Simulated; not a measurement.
# O8Th2Si2, a composed functional: a self-consistent calculation at fixed positions

Program: an electronic-structure code (development build), plane waves with its own PAW datasets. The cell matches entry 4031204 of the Crystallography Open Database, at 0.983 times its volume per atom.

## Input

Lengths are in Å, energies in eV and positions fractional. Keys for the starting density, mixing and convergence are left out.

```yaml
crystal:
  lattice:
    - [-3.55369199, 3.55369199, 3.13657565]
    - [3.55369199, -3.55369199, 3.13657565]
    - [3.55369199, 3.55369199, -3.13657565]
  atoms:
    - { symbol: O, position: [0.526, 0.357, 0.169] }
    - { symbol: O, position: [0.107, 0.438, 0.331] }
    - { symbol: O, position: [0.188, 0.357, 0.831] }
    - { symbol: O, position: [0.107, 0.776, 0.669] }
    - { symbol: O, position: [0.224, 0.893, 0.331] }
    - { symbol: O, position: [0.643, 0.474, 0.831] }
    - { symbol: O, position: [0.562, 0.893, 0.669] }
    - { symbol: O, position: [0.643, 0.812, 0.169] }
    - { symbol: Th, position: [0.0, 0.0, 0.0] }
    - { symbol: Th, position: [0.75, 0.25, 0.5] }
    - { symbol: Si, position: [0.5, 0.5, 0.0] }
    - { symbol: Si, position: [0.25, 0.75, 0.5] }
kpoints:
  mp_grid: { grid: [4, 4, 4], shift: [0.5, 0.5, 0.5] }
magnetization:
  spin_polarized: false
scf:
  occupations: { method: fermi_dirac, width: 0.0131 }
  lower_state_search: "off"
hamiltonian:
  pseudopotentials: { kind: paw }
  xc: { exchange: rpbe, correlation: vwn5 }
basis:
  ecutwfc: 420
```

## Result

- Free energy: -32658.5270 eV per cell, -2721.5439 eV per atom (its zero depends on the PAW datasets)
- Energy extrapolated to zero smearing: -32658.5270 eV per cell
- Valence electrons: 80
- k-points at the start of the run: 11
- Spin: not polarised

Electrons near each atom are the smooth valence density's integral over a sphere (radii in Å: O 0.95, Th 1.40, Si 1.40). The spheres may overlap, only waves up to 11 Å⁻¹ are summed, and the values aren't ionic charges.

| Atom | Electrons |
|---|---|
| O 1 | 6.00 |
| O 2 | 6.00 |
| O 3 | 6.00 |
| O 4 | 6.00 |
| O 5 | 6.00 |
| O 6 | 6.00 |
| O 7 | 6.00 |
| O 8 | 6.00 |
| Th 9 | 8.45 |
| Th 10 | 8.45 |
| Si 11 | 10.00 |
| Si 12 | 10.00 |

Long-wave Fourier components of the smooth valence density, as its integral over the cell times exp(-iG·r), in electrons:

| h k l | d, Å | Re | Im |
|---|---|---|---|
| 0 1 0 | 4.703 | -0.87 | 0.87 |
| 0 1 -1 | 4.703 | -0.87 | -0.87 |
| 1 0 0 | 4.703 | -0.87 | -0.87 |
| 1 0 -1 | 4.703 | -0.87 | 0.87 |
| 1 -1 -1 | 3.554 | 22.6 | 0.00 |
| 1 -1 1 | 3.554 | 22.6 | 0.00 |
| 0 1 1 | 2.835 | -4.17 | -4.17 |
| 0 1 -2 | 2.835 | -4.17 | 4.17 |
| 1 0 1 | 2.835 | -4.17 | 4.17 |
| 1 0 -2 | 2.835 | -4.17 | -4.17 |
| 1 -2 0 | 2.835 | -4.17 | 4.17 |
| 1 -2 1 | 2.835 | -4.17 | -4.17 |
| 2 -1 0 | 2.835 | -4.17 | 4.17 |
| 2 -1 -1 | 2.835 | -4.17 | -4.17 |

This state isn't known to be the ground state.
